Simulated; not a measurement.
# Mg4Ni4Ge4, PBE: a self-consistent calculation at fixed positions

Program: an electronic-structure code (development build), plane waves with its own PAW datasets. The cell matches entry 4335168 of the Crystallography Open Database, at 1.048 times its volume per atom.

## Input

Lengths are in Å, energies in eV and positions fractional. Keys for the starting density, mixing and convergence are left out.

```yaml
crystal:
  lattice:
    - [6.576086, 0.0, 0.0]
    - [0.0, 4.135698, 0.0]
    - [0.0, 0.0, 7.051889]
  atoms:
    - { symbol: Mg, position: [0.00194, 0.25, 0.68763] }
    - { symbol: Mg, position: [0.49806, 0.75, 0.18763] }
    - { symbol: Mg, position: [0.50194, 0.25, 0.81237] }
    - { symbol: Mg, position: [0.99806, 0.75, 0.31237] }
    - { symbol: Ni, position: [0.34605, 0.25, 0.44589] }
    - { symbol: Ni, position: [0.15395, 0.75, 0.94589] }
    - { symbol: Ni, position: [0.84605, 0.25, 0.05411] }
    - { symbol: Ni, position: [0.65395, 0.75, 0.55411] }
    - { symbol: Ge, position: [0.21043, 0.25, 0.11862] }
    - { symbol: Ge, position: [0.28957, 0.75, 0.61862] }
    - { symbol: Ge, position: [0.71043, 0.25, 0.38138] }
    - { symbol: Ge, position: [0.78957, 0.75, 0.88138] }
kpoints:
  mp_grid: { grid: [3, 4, 3], shift: [0.5, 0.5, 0.5] }
magnetization:
  spin_polarized: false
scf:
  occupations: { method: fermi_dirac }
  lower_state_search: "off"
hamiltonian:
  pseudopotentials: { kind: paw }
  xc: pbe
basis:
  ecutwfc: 420
```

## Result

- Free energy: -48238.4494 eV per cell, -4019.8708 eV per atom (its zero depends on the PAW datasets)
- Energy extrapolated to zero smearing: -48238.3645 eV per cell
- Valence electrons: 168
- k-points at the start of the run: 8
- Spin: not polarised

Electrons near each atom are the smooth valence density's integral over a sphere (radii in Å: Mg 1.40, Ni 1.38, Ge 1.40). The spheres may overlap, only waves up to 11 Å⁻¹ are summed, and the values aren't ionic charges.

| Atom | Electrons |
|---|---|
| Mg 1 | 8.92 |
| Mg 2 | 8.92 |
| Mg 3 | 8.92 |
| Mg 4 | 8.92 |
| Ni 5 | 17.76 |
| Ni 6 | 17.76 |
| Ni 7 | 17.76 |
| Ni 8 | 17.76 |
| Ge 9 | 13.12 |
| Ge 10 | 13.12 |
| Ge 11 | 13.12 |
| Ge 12 | 13.12 |

Long-wave Fourier components of the smooth valence density, as its integral over the cell times exp(-iG·r), in electrons:

| h k l | d, Å | Re | Im |
|---|---|---|---|
| 1 0 1 | 4.809 | 30.0 | 0.00 |
| 1 0 -1 | 4.809 | 30.0 | 0.00 |
| 0 1 1 | 3.567 | -20.2 | 0.00 |
| 0 1 -1 | 3.567 | 20.2 | 0.00 |
| 0 0 2 | 3.526 | 27.3 | 0.00 |
| 2 0 0 | 3.288 | -26.7 | 0.00 |
| 1 1 1 | 3.136 | 15.1 | 0.00 |
| 1 1 -1 | 3.136 | 15.1 | 0.00 |
| 1 -1 1 | 3.136 | -15.1 | 0.00 |
| 1 -1 -1 | 3.136 | -15.1 | 0.00 |
| 1 0 2 | 3.107 | -9.69 | 0.00 |
| 1 0 -2 | 3.107 | 9.69 | 0.00 |
| 2 0 1 | 2.980 | 5.14 | 0.00 |
| 2 0 -1 | 2.980 | -5.14 | 0.00 |

This state isn't known to be the ground state.
